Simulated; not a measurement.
# RbNbO3, HSE06: a self-consistent calculation at fixed positions

Program: an electronic-structure code (development build), plane waves with its own PAW datasets. The cell is strained, with displaced atoms. It was generated, and needn't be a real material.

## Input

Lengths are in Å, energies in eV and positions fractional. Keys for the starting density, mixing and convergence are left out.

```yaml
crystal:
  lattice:
    - [3.929497, 0.002054, -0.000121]
    - [0.002054, 3.929516, 0.000718]
    - [-0.00013, 0.000773, 4.227459]
  atoms:
    - { symbol: Rb, position: [0.029629, 0.010362, 0.972555] }
    - { symbol: Nb, position: [0.490603, 0.516223, 0.527914], spin: 1.0 }
    - { symbol: O, position: [0.481006, 0.490262, 0.954042] }
    - { symbol: O, position: [0.51425, 0.03007, 0.507806] }
    - { symbol: O, position: [0.966242, 0.556165, 0.493486] }
kpoints:
  mp_grid: { grid: [3, 3, 3], shift: [0, 0, 0] }
magnetization:
  spin_polarized: true
scf:
  occupations: { method: fermi_dirac, width: 0.065 }
hamiltonian:
  pseudopotentials: { kind: paw }
  xc: hse06
basis:
  ecutwfc: 420
```

## Result

The hybrid ran on the mesh above. Its free energy and density were then corrected to a 5×5×4 mesh, by adding the change that a PBE run showed between the two meshes.

- Free energy: -9530.1082 eV per cell, -1906.0216 eV per atom (its zero depends on the PAW datasets)
- Valence electrons: 40
- k-points at the start of the run: 14
- Spin: collinear, with every site's spin moment under 0.01 μB

Electrons near each atom are the smooth valence density's integral over a sphere (radii in Å: Rb 1.40, Nb 1.40, O 0.95). The spheres may overlap, only waves up to 11 Å⁻¹ are summed, and the values aren't ionic charges.

| Atom | Electrons |
|---|---|
| Rb 1 | 7.60 |
| Nb 2 | 12.24 |
| O 3 | 5.81 |
| O 4 | 5.84 |
| O 5 | 5.84 |

Long-wave Fourier components of the smooth valence density, as the integral over the cell of the density times exp(-iG·r), in electrons:

| h k l | d, Å | Re | Im |
|---|---|---|---|
| 0 0 1 | 4.228 | -8.34 | 4.16 |
| 0 1 0 | 3.929 | -7.61 | 0.96 |
| 1 0 0 | 3.929 | -8.03 | -0.55 |
| 0 1 1 | 2.879 | 5.73 | -3.18 |
| 1 0 -1 | 2.878 | 5.51 | -0.06 |
| 1 0 1 | 2.878 | 6.26 | -4.35 |
| 0 1 -1 | 2.878 | 5.51 | -0.46 |
| 1 1 0 | 2.780 | 5.46 | 1.37 |
| 1 -1 0 | 2.777 | 6.03 | -2.02 |
| 1 1 1 | 2.323 | 8.44 | 0.99 |
| 1 1 -1 | 2.323 | 8.58 | -3.68 |
| 1 -1 -1 | 2.321 | 8.47 | -0.83 |
| 1 -1 1 | 2.321 | 8.04 | 3.81 |
| 0 0 2 | 2.114 | 15.2 | 1.11 |

This state isn't known to be the ground state.
